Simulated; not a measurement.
# I, a composed functional: a self-consistent calculation at fixed positions

Program: an electronic-structure code (development build), plane waves with its own PAW datasets. The system is an isolated atom, molecule or cluster in a periodic box.

## Input

Lengths are in Å, energies in eV and positions fractional. Keys for the starting density, mixing and convergence are left out.

```yaml
crystal:
  lattice:
    - [10.396577, 0.0, 0.0]
    - [0.0, 9.197767, 0.0]
    - [0.0, 0.0, 10.875221]
  atoms:
    - { symbol: I, position: [0.368738, 0.1516, 0.418303] }
kpoints:
  mp_grid: { grid: [1, 1, 1], shift: [0.0, 0.0, 0.0] }
magnetization:
  spin_polarized: false
scf:
  occupations: { method: methfessel_paxton, width: 0.025 }
  lower_state_search: "off"
hamiltonian:
  pseudopotentials: { kind: paw }
  xc:
    exchange: { pbe: { weight: 1.0, kappa: 0.979, mu: 0.1312 } }
    correlation: pbe
basis:
  ecutwfc: 420
```

## Result

- Free energy: -7429.2730 eV per cell, -7429.2730 eV per atom (its zero depends on the PAW datasets)
- Energy extrapolated to zero smearing: -7429.2703 eV per cell
- Valence electrons: 17
- k-points at the start of the run: 1
- Spin: not polarised

Electrons near each atom are the smooth valence density's integral over a sphere (radii in Å: I 1.40). The spheres may overlap, only waves up to 11 Å⁻¹ are summed, and the values aren't ionic charges.

| Atom | Electrons |
|---|---|
| I 1 | 14.89 |

Long-wave Fourier components of the smooth valence density, as its integral over the cell times exp(-iG·r), in electrons:

| h k l | d, Å | Re | Im |
|---|---|---|---|
| 0 0 1 | 10.875 | -14.1 | -7.95 |
| 1 0 0 | 10.397 | -10.9 | -11.8 |
| 0 1 0 | 9.198 | 9.21 | -12.9 |
| 1 0 1 | 7.515 | 3.55 | 15.0 |
| 1 0 -1 | 7.515 | 14.7 | 4.71 |
| 0 1 1 | 7.023 | -13.7 | 6.45 |
| 0 1 -1 | 7.023 | -1.59 | 15.1 |
| 1 1 0 | 6.889 | -15.0 | 1.93 |
| 1 -1 0 | 6.889 | 3.10 | -14.8 |
| 1 1 1 | 5.819 | 13.4 | 5.44 |
| 1 1 -1 | 5.819 | 11.6 | -8.65 |
| 1 -1 1 | 5.819 | -9.53 | 10.9 |
| 1 -1 -1 | 5.819 | 4.37 | 13.8 |
| 0 0 2 | 5.438 | 7.32 | 12.1 |

This state isn't known to be the ground state.
